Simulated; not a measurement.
# Na2Sc2Se4, r2SCAN: a self-consistent calculation at fixed positions

Program: an electronic-structure code (development build), plane waves with its own PAW datasets. The cell is strained, with displaced atoms. It was generated, and needn't be a real material.

## Input

Lengths are in Å, energies in eV and positions fractional. Keys for the starting density, mixing and convergence are left out.

```yaml
crystal:
  lattice:
    - [5.897515, 3.307284, -0.041169]
    - [-1.926696, 3.239488, -0.077313]
    - [0.012259, -2.309813, 6.840687]
  atoms:
    - { symbol: Na, position: [0.998736, 0.99857, 0.003246] }
    - { symbol: Na, position: [0.490737, 0.489442, 0.018069] }
    - { symbol: Sc, position: [0.249799, 0.72285, 0.490185] }
    - { symbol: Sc, position: [0.780364, 0.260837, 0.500174] }
    - { symbol: Se, position: [0.098588, 0.335914, 0.730668] }
    - { symbol: Se, position: [0.614974, 0.848943, 0.712454] }
    - { symbol: Se, position: [0.390962, 0.102341, 0.281854] }
    - { symbol: Se, position: [0.867855, 0.693947, 0.277341] }
kpoints:
  mp_grid: { grid: [3, 5, 3], shift: [0.0, 0.5, 0.0] }
magnetization:
  spin_polarized: false
scf:
  occupations: { method: gaussian, width: 0.0347 }
  lower_state_search: "off"
hamiltonian:
  pseudopotentials: { kind: paw }
  xc: r2scan
basis:
  ecutwfc: 500
```

## Result

- Free energy: -29184.8102 eV per cell, -3648.1013 eV per atom (its zero depends on the PAW datasets)
- Energy extrapolated to zero smearing: -29184.8102 eV per cell
- Valence electrons: 104
- k-points at the start of the run: 23
- Spin: not polarised

Electrons near each atom are the smooth valence density's integral over a sphere (radii in Å: Na 1.40, Sc 1.40, Se 1.40). The spheres may overlap, only waves up to 11 Å⁻¹ are summed, and the values aren't ionic charges.

| Atom | Electrons |
|---|---|
| Na 1 | 8.30 |
| Na 2 | 8.31 |
| Sc 3 | 9.46 |
| Sc 4 | 9.68 |
| Se 5 | 15.25 |
| Se 6 | 15.19 |
| Se 7 | 15.23 |
| Se 8 | 15.29 |

Long-wave Fourier components of the smooth valence density, as its integral over the cell times exp(-iG·r), in electrons:

| h k l | d, Å | Re | Im |
|---|---|---|---|
| 0 0 1 | 6.790 | -13.3 | -1.64 |
| 1 0 0 | 6.654 | 1.25 | 2.20 |
| 1 0 -1 | 5.236 | 0.09 | -4.61 |
| 1 0 1 | 4.382 | 0.00 | 1.58 |
| 0 1 -1 | 3.667 | -5.69 | 2.22 |
| 0 1 0 | 3.591 | 4.72 | 3.08 |
| 0 0 2 | 3.395 | -16.6 | -0.67 |
| 2 0 0 | 3.327 | 7.29 | 3.93 |
| 1 -1 0 | 3.267 | 5.16 | 3.42 |
| 1 0 -2 | 3.266 | -1.63 | -4.03 |
| 1 1 -1 | 3.234 | -2.43 | 2.98 |
| 2 0 -1 | 3.220 | -19.0 | -5.20 |
| 1 -1 1 | 3.190 | -17.3 | -3.11 |
| 1 1 0 | 3.063 | -16.5 | -2.83 |

This state isn't known to be the ground state.
